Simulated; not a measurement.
# Y3Pt3Ge3, r2SCAN: a self-consistent calculation at fixed positions

Program: an electronic-structure code (development build), plane waves with its own PAW datasets. The cell is a known structure type with other elements put in, then strained and with its atoms displaced. It was generated, and needn't be a real material.

## Input

Lengths are in Å, energies in eV and positions fractional. Keys for the starting density, mixing and convergence are left out.

```yaml
crystal:
  lattice:
    - [3.855912, 6.67214, 0.084342]
    - [-3.957443, 6.730759, 0.041346]
    - [0.023224, 0.039196, 4.178094]
  atoms:
    - { symbol: "Y", position: [0.628799, 0.404721, 0.482526] }
    - { symbol: "Y", position: [0.396754, 0.005959, 0.546972] }
    - { symbol: "Y", position: [0.010222, 0.568606, 0.485756] }
    - { symbol: Pt, position: [0.356901, 0.334101, 0.988865] }
    - { symbol: Pt, position: [0.69097, 0.665139, 0.002567] }
    - { symbol: Pt, position: [0.036205, 0.93694, 0.507977] }
    - { symbol: Ge, position: [0.231937, 0.74782, 0.008103] }
    - { symbol: Ge, position: [0.786747, 0.964058, 0.99495] }
    - { symbol: Ge, position: [0.985119, 0.222161, 0.025615] }
kpoints:
  mp_grid: { grid: [3, 3, 4], shift: [0.5, 0.5, 0.0] }
magnetization:
  spin_polarized: false
scf:
  occupations: { method: fermi_dirac, width: 0.011 }
  lower_state_search: "off"
hamiltonian:
  pseudopotentials: { kind: paw }
  xc: r2scan
basis:
  ecutwfc: 500
```

## Result

- Free energy: -62105.2047 eV per cell, -6900.5783 eV per atom (its zero depends on the PAW datasets)
- Energy extrapolated to zero smearing: -62105.2032 eV per cell
- Valence electrons: 129
- k-points at the start of the run: 19
- Spin: not polarised

Electrons near each atom are the smooth valence density's integral over a sphere (radii in Å: Y 1.40, Pt 1.40, Ge 1.40). The spheres may overlap, only waves up to 11 Å⁻¹ are summed, and the values aren't ionic charges.

| Atom | Electrons |
|---|---|
| Y 1 | 8.66 |
| Y 2 | 8.63 |
| Y 3 | 8.69 |
| Pt 4 | 16.85 |
| Pt 5 | 16.92 |
| Pt 6 | 17.01 |
| Ge 7 | 12.84 |
| Ge 8 | 12.73 |
| Ge 9 | 12.73 |

Long-wave Fourier components of the smooth valence density, as the integral over the cell of the density times exp(-iG·r), in electrons:

| h k l | d, Å | Re | Im |
|---|---|---|---|
| 0 1 0 | 6.794 | 6.29 | 7.60 |
| 1 0 0 | 6.705 | 12.5 | 0.21 |
| 1 1 0 | 6.700 | 9.63 | 4.37 |
| 0 0 1 | 4.177 | 26.9 | 0.07 |
| 1 -1 0 | 3.906 | 21.6 | -5.34 |
| 1 2 0 | 3.903 | 15.9 | 8.60 |
| 2 1 0 | 3.852 | 27.2 | -11.4 |
| 1 0 1 | 3.576 | -5.99 | 1.94 |
| 1 1 1 | 3.575 | -9.03 | 1.02 |
| 0 1 -1 | 3.559 | -6.98 | -4.34 |
| 0 1 1 | 3.558 | -8.16 | 1.97 |
| 1 0 -1 | 3.515 | -9.63 | 8.01 |
| 1 1 -1 | 3.515 | -5.23 | 5.40 |
| 0 2 0 | 3.397 | -2.39 | 9.78 |

This state isn't known to be the ground state.
